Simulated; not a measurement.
# Ga, a composed functional: a self-consistent calculation at fixed positions

Program: an electronic-structure code (development build), plane waves with its own PAW datasets. The system is an isolated atom, molecule or cluster in a periodic box.

## Input

Lengths are in Å, energies in eV and positions fractional. Keys for the starting density, mixing and convergence are left out.

```yaml
crystal:
  lattice:
    - [7.488044, 0.0, 0.0]
    - [0.0, 7.488044, 0.0]
    - [0.0, 0.0, 7.488044]
  atoms:
    - { symbol: Ga, position: [0.5, 0.5, 0.5], spin: 1.0 }
kpoints:
  mp_grid: { grid: [1, 1, 1], shift: [0, 0, 0] }
magnetization:
  spin_polarized: true
scf:
  occupations: { method: gaussian, width: 0.0114 }
hamiltonian:
  pseudopotentials: { kind: paw }
  xc:
    exchange: pbe
    correlation: pbe
    exx: { coeff: 0.211, omega: 0.206 }
basis:
  ecutwfc: 420
```

## Result

- Free energy: -3780.6855 eV per cell, -3780.6855 eV per atom (its zero depends on the PAW datasets)
- Valence electrons: 13
- Spin: collinear
- Total spin moment of the cell: about 1.0 μB

Electrons near each atom are the smooth valence density's integral over a sphere (radii in Å: Ga 1.40). The spheres may overlap, only waves up to 11 Å⁻¹ are summed, and the values aren't ionic charges. The spin moments are the program's own, from other spheres that don't overlap.

| Atom | Electrons | Spin moment, μB |
|---|---|---|
| Ga 1 | 11.49 | 0.97 |

Long-wave Fourier components of the smooth valence density, as its integral over the cell times exp(-iG·r), in electrons:

| h k l | d, Å | Re | Im |
|---|---|---|---|
| 0 0 1 | 7.488 | -12.0 | 0.00 |
| 0 1 0 | 7.488 | -12.0 | 0.00 |
| 1 0 0 | 7.488 | -12.0 | 0.00 |
| 0 1 1 | 5.295 | 11.4 | 0.00 |
| 0 1 -1 | 5.295 | 11.0 | 0.00 |
| 1 0 1 | 5.295 | 11.0 | 0.00 |
| 1 0 -1 | 5.295 | 11.4 | 0.00 |
| 1 1 0 | 5.295 | 11.4 | 0.00 |
| 1 -1 0 | 5.295 | 11.0 | 0.00 |
| 1 1 1 | 4.323 | -10.7 | 0.00 |
| 1 1 -1 | 4.323 | -10.7 | 0.00 |
| 1 -1 1 | 4.323 | -10.1 | 0.00 |
| 1 -1 -1 | 4.323 | -10.7 | 0.00 |
| 0 0 2 | 3.744 | 10.0 | 0.00 |

This state isn't known to be the ground state.
